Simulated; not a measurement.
# Rb4Zr2, a composed functional: a self-consistent calculation at fixed positions

Program: an electronic-structure code (development build), plane waves with its own PAW datasets. The cell is a known structure type with other elements put in, at an estimated volume. It was generated, and needn't be a real material.

## Input

Lengths are in Å, energies in eV and positions fractional. Keys for the starting density, mixing and convergence are left out.

```yaml
crystal:
  lattice:
    - [3.500559, 6.057028, 0.0]
    - [3.500559, -6.057028, 0.0]
    - [0.0, 0.0, -7.382997]
  atoms:
    - { symbol: Rb, position: [0.6667, 0.3333, 0.75] }
    - { symbol: Rb, position: [0.3333, 0.6667, 0.25] }
    - { symbol: Zr, position: [0.3333, 0.6667, 0.75] }
    - { symbol: Zr, position: [0.6667, 0.3333, 0.25] }
    - { symbol: Rb, position: [0.0, 0.0, 0.0] }
    - { symbol: Rb, position: [0.0, 0.0, 0.5] }
kpoints:
  mp_grid: { grid: [3, 3, 3], shift: [0.0, 0.0, 0.0] }
magnetization:
  spin_polarized: false
scf:
  occupations: { method: fermi_dirac }
  lower_state_search: "off"
hamiltonian:
  pseudopotentials: { kind: paw }
  xc: { exchange: { b88: 0.34, slater: 0.66 }, correlation: pbesol }
basis:
  ecutwfc: 420
```

## Result

- Free energy: -20931.7290 eV per cell, -3488.6215 eV per atom (its zero depends on the PAW datasets)
- Energy extrapolated to zero smearing: -20931.4312 eV per cell
- Valence electrons: 60
- k-points at the start of the run: 8
- Spin: not polarised

Electrons near each atom are the smooth valence density's integral over a sphere (radii in Å: Rb 1.40, Zr 1.40). The spheres may overlap, only waves up to 11 Å⁻¹ are summed, and the values aren't ionic charges.

| Atom | Electrons |
|---|---|
| Rb 1 | 7.46 |
| Rb 2 | 7.46 |
| Zr 3 | 9.74 |
| Zr 4 | 9.74 |
| Rb 5 | 7.44 |
| Rb 6 | 7.44 |

Long-wave Fourier components of the smooth valence density, as its integral over the cell times exp(-iG·r), in electrons:

| h k l | d, Å | Re | Im |
|---|---|---|---|
| 0 1 0 | 6.062 | -2.72 | 0.00 |
| 1 0 0 | 6.062 | -2.72 | 0.00 |
| 1 -1 0 | 6.057 | -2.74 | 0.00 |
| 0 1 1 | 4.685 | -3.98 | 0.00 |
| 0 1 -1 | 4.685 | 3.98 | 0.00 |
| 1 0 1 | 4.685 | 3.98 | 0.00 |
| 1 0 -1 | 4.685 | -3.98 | 0.00 |
| 1 -1 1 | 4.683 | -3.98 | 0.00 |
| 1 -1 -1 | 4.683 | 3.98 | 0.00 |
| 0 0 2 | 3.692 | -14.0 | 0.00 |
| 1 1 0 | 3.501 | 33.2 | 0.00 |
| 1 -2 0 | 3.498 | 33.2 | 0.00 |
| 2 -1 0 | 3.498 | 33.2 | 0.00 |
| 0 1 2 | 3.153 | 19.3 | 0.00 |

This state isn't known to be the ground state.
